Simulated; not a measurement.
# CsFe2Sb2, LDA with spin-orbit coupling: a self-consistent calculation at fixed positions

Program: an electronic-structure code (development build), plane waves with its own PAW datasets. The cell is strained, with displaced atoms. It was generated, and needn't be a real material.

## Input

Lengths are in Å, energies in eV and positions fractional. Keys for the starting density, mixing and convergence are left out.

```yaml
crystal:
  lattice:
    - [-0.087403, 4.071914, -0.000376]
    - [4.075997, -0.087403, -0.009314]
    - [2.01126, 1.992941, -7.331226]
  atoms:
    - { symbol: Cs, position: [0.099448, 0.036294, 0.960763] }
    - { symbol: Fe, position: [0.723383, 0.25454, 0.512298] }
    - { symbol: Fe, position: [0.252167, 0.764409, 0.480061] }
    - { symbol: Sb, position: [0.347531, 0.306699, 0.254244] }
    - { symbol: Sb, position: [0.59275, 0.656179, 0.723489] }
kpoints:
  mp_grid: { grid: [5, 5, 3], shift: [0.5, 0.0, 0.5] }
magnetization:
  noncollinear: true
  spin_orbit: true
scf:
  occupations: { method: fermi_dirac }
hamiltonian:
  pseudopotentials: { kind: paw_fr }
  xc: lda
basis:
  ecutwfc: 420
```

## Result

- Free energy: -27023.4623 eV per cell, -5404.6925 eV per atom (its zero depends on the PAW datasets)
- Energy extrapolated to zero smearing: -27023.3355 eV per cell
- Valence electrons: 71
- k-points at the start of the run: 38
- Spin: spinor wavefunctions, with every site's spin moment under 0.01 μB

Electrons near each atom are the smooth valence density's integral over a sphere (radii in Å: Cs 1.40, Fe 1.40, Sb 1.40). The spheres may overlap, only waves up to 11 Å⁻¹ are summed, and the values aren't ionic charges.

| Atom | Electrons |
|---|---|
| Cs 1 | 6.78 |
| Fe 2 | 15.50 |
| Fe 3 | 15.56 |
| Sb 4 | 13.21 |
| Sb 5 | 13.34 |

Long-wave Fourier components of the smooth valence density, as its integral over the cell times exp(-iG·r), in electrons:

| h k l | d, Å | Re | Im |
|---|---|---|---|
| 0 0 1 | 7.326 | -25.5 | 0.88 |
| 0 1 1 | 3.929 | -11.4 | -3.34 |
| 1 0 1 | 3.921 | -9.01 | -5.15 |
| 1 0 0 | 3.920 | -13.8 | -5.72 |
| 0 1 0 | 3.920 | -4.44 | -2.19 |
| 0 0 2 | 3.663 | 8.30 | 0.31 |
| 0 1 2 | 3.135 | 10.0 | 3.77 |
| 1 0 2 | 3.127 | 20.3 | 4.83 |
| 1 0 -1 | 3.126 | 20.4 | -0.54 |
| 0 1 -1 | 3.121 | 16.7 | -0.37 |
| 1 -1 0 | 2.942 | -3.12 | -3.00 |
| 1 1 1 | 2.819 | -4.42 | 3.71 |
| 1 -1 -1 | 2.733 | 26.9 | 0.97 |
| 1 -1 1 | 2.728 | 17.0 | 2.15 |

A later search on this cell and these settings reached a lower state, so the state above isn't the ground state.
